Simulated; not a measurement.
# PdO2Ag2, a composed functional: a self-consistent calculation at fixed positions

Program: an electronic-structure code (development build), plane waves with its own PAW datasets. The cell matches entry 1509691 of the Crystallography Open Database, at 0.973 times its volume per atom.

## Input

Lengths are in Å, energies in eV and positions fractional. Keys for the starting density, mixing and convergence are left out.

```yaml
crystal:
  lattice:
    - [-2.25677779, 1.4902569, 4.9035637]
    - [2.25677779, -1.4902569, 4.9035637]
    - [2.25677779, 1.4902569, -4.9035637]
  atoms:
    - { symbol: Pd, position: [0.0, 0.0, 0.0] }
    - { symbol: O, position: [0.3627, 0.8627, 0.5] }
    - { symbol: O, position: [0.6373, 0.1373, 0.5] }
    - { symbol: Ag, position: [0.35758, 0.35758, 0.0] }
    - { symbol: Ag, position: [0.64242, 0.64242, 0.0] }
kpoints:
  mp_grid: { grid: [6, 5, 7], shift: [0.5, 0.0, 0.5] }
magnetization:
  spin_polarized: false
scf:
  occupations: { method: fermi_dirac }
  lower_state_search: "off"
hamiltonian:
  pseudopotentials: { kind: paw }
  xc: { exchange: { rpw86: 0.41, slater: 0.59 }, correlation: pbesol }
basis:
  ecutwfc: 420
```

## Result

- Free energy: -23025.9731 eV per cell, -4605.1946 eV per atom (its zero depends on the PAW datasets)
- Energy extrapolated to zero smearing: -23025.9631 eV per cell
- Valence electrons: 68
- k-points at the start of the run: 105
- Spin: not polarised

Electrons near each atom are the smooth valence density's integral over a sphere (radii in Å: Pd 1.40, O 0.95, Ag 1.40). The spheres may overlap, only waves up to 11 Å⁻¹ are summed, and the values aren't ionic charges.

| Atom | Electrons |
|---|---|
| Pd 1 | 17.74 |
| O 2 | 5.59 |
| O 3 | 5.59 |
| Ag 4 | 18.01 |
| Ag 5 | 18.01 |

Long-wave Fourier components of the smooth valence density, as its integral over the cell times exp(-iG·r), in electrons:

| h k l | d, Å | Re | Im |
|---|---|---|---|
| 1 1 -1 | 4.904 | 6.42 | 0.00 |
| 1 0 -1 | 4.100 | 1.69 | 0.00 |
| 0 1 0 | 4.100 | 1.69 | 0.00 |
| 0 1 -1 | 2.852 | -9.54 | 0.00 |
| 1 0 0 | 2.852 | -9.54 | 0.00 |
| 1 2 -1 | 2.648 | 24.0 | 0.00 |
| 2 1 -2 | 2.648 | 24.0 | 0.00 |
| 0 0 1 | 2.487 | 23.7 | 0.00 |
| 1 -1 0 | 2.487 | 23.7 | 0.00 |
| 2 2 -2 | 2.452 | -16.7 | 0.00 |
| 1 -1 -1 | 2.257 | 35.0 | 0.00 |
| 1 1 -2 | 2.218 | 5.49 | 0.00 |
| 0 2 -1 | 2.218 | 5.49 | 0.00 |
| 1 1 0 | 2.218 | 5.49 | 0.00 |

This state isn't known to be the ground state.
